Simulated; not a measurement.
# Ge4Nd4Co4, PBE: a self-consistent calculation at fixed positions

Program: an electronic-structure code (development build), plane waves with its own PAW datasets. The cell is strained, with displaced atoms. It was generated, and needn't be a real material.

## Input

Lengths are in Å, energies in eV and positions fractional. Keys for the starting density, mixing and convergence are left out.

```yaml
crystal:
  lattice:
    - [8.339531, -0.014291, 0.062759]
    - [-0.007145, 4.33991, -0.009882]
    - [0.051427, -0.016196, 6.630888]
  atoms:
    - { symbol: Ge, position: [0.000207, 0.47894, 0.801101] }
    - { symbol: Ge, position: [0.495978, 0.489065, 0.800118] }
    - { symbol: Ge, position: [0.253989, 0.002764, 0.18736] }
    - { symbol: Ge, position: [0.753534, 0.011204, 0.181378] }
    - { symbol: Nd, position: [0.003825, 0.48363, 0.320592] }
    - { symbol: Nd, position: [0.507652, 0.49869, 0.315607] }
    - { symbol: Nd, position: [0.254545, 0.984413, 0.69571] }
    - { symbol: Nd, position: [0.760964, 0.993791, 0.70447] }
    - { symbol: Co, position: [0.00095, 0.008406, 0.002341] }
    - { symbol: Co, position: [0.493114, 0.017071, 0.993032] }
    - { symbol: Co, position: [0.255615, 0.521569, 0.987203] }
    - { symbol: Co, position: [0.762362, 0.500704, 0.990348] }
kpoints:
  mp_grid: { grid: [2, 4, 3], shift: [0.5, 0.0, 0.5] }
magnetization:
  spin_polarized: false
scf:
  occupations: { method: fermi_dirac }
  lower_state_search: "off"
hamiltonian:
  pseudopotentials: { kind: paw }
  xc: pbe
basis:
  ecutwfc: 420
```

## Result

- Free energy: -67008.8435 eV per cell, -5584.0703 eV per atom (its zero depends on the PAW datasets)
- Energy extrapolated to zero smearing: -67007.6042 eV per cell
- Valence electrons: 180
- k-points at the start of the run: 12
- Spin: not polarised

Electrons near each atom are the smooth valence density's integral over a sphere (radii in Å: Ge 1.40, Nd 1.40, Co 1.39). The spheres may overlap, only waves up to 11 Å⁻¹ are summed, and the values aren't ionic charges.

| Atom | Electrons |
|---|---|
| Ge 1 | 13.24 |
| Ge 2 | 13.20 |
| Ge 3 | 13.19 |
| Ge 4 | 13.19 |
| Nd 5 | 11.57 |
| Nd 6 | 11.56 |
| Nd 7 | 11.59 |
| Nd 8 | 11.59 |
| Co 9 | 16.84 |
| Co 10 | 16.82 |
| Co 11 | 16.82 |
| Co 12 | 16.84 |

Long-wave Fourier components of the smooth valence density, as its integral over the cell times exp(-iG·r), in electrons:

| h k l | d, Å | Re | Im |
|---|---|---|---|
| 1 0 0 | 8.339 | 1.19 | -0.92 |
| 0 0 1 | 6.630 | 65.0 | 4.56 |
| 1 0 1 | 5.229 | 0.87 | -0.28 |
| 1 0 -1 | 5.152 | -0.20 | 0.33 |
| 0 1 0 | 4.340 | 0.15 | -3.41 |
| 2 0 0 | 4.169 | 0.20 | 6.42 |
| 1 -1 0 | 3.855 | -2.94 | 0.11 |
| 1 1 0 | 3.845 | 2.71 | -1.53 |
| 0 1 -1 | 3.639 | 4.53 | 10.1 |
| 0 1 1 | 3.623 | 2.93 | -12.7 |
| 2 0 1 | 3.554 | -5.74 | 13.4 |
| 2 0 -1 | 3.506 | -1.02 | -4.15 |
| 1 -1 1 | 3.349 | -3.04 | -1.22 |
| 1 1 1 | 3.330 | 0.28 | 0.39 |

This state isn't known to be the ground state.
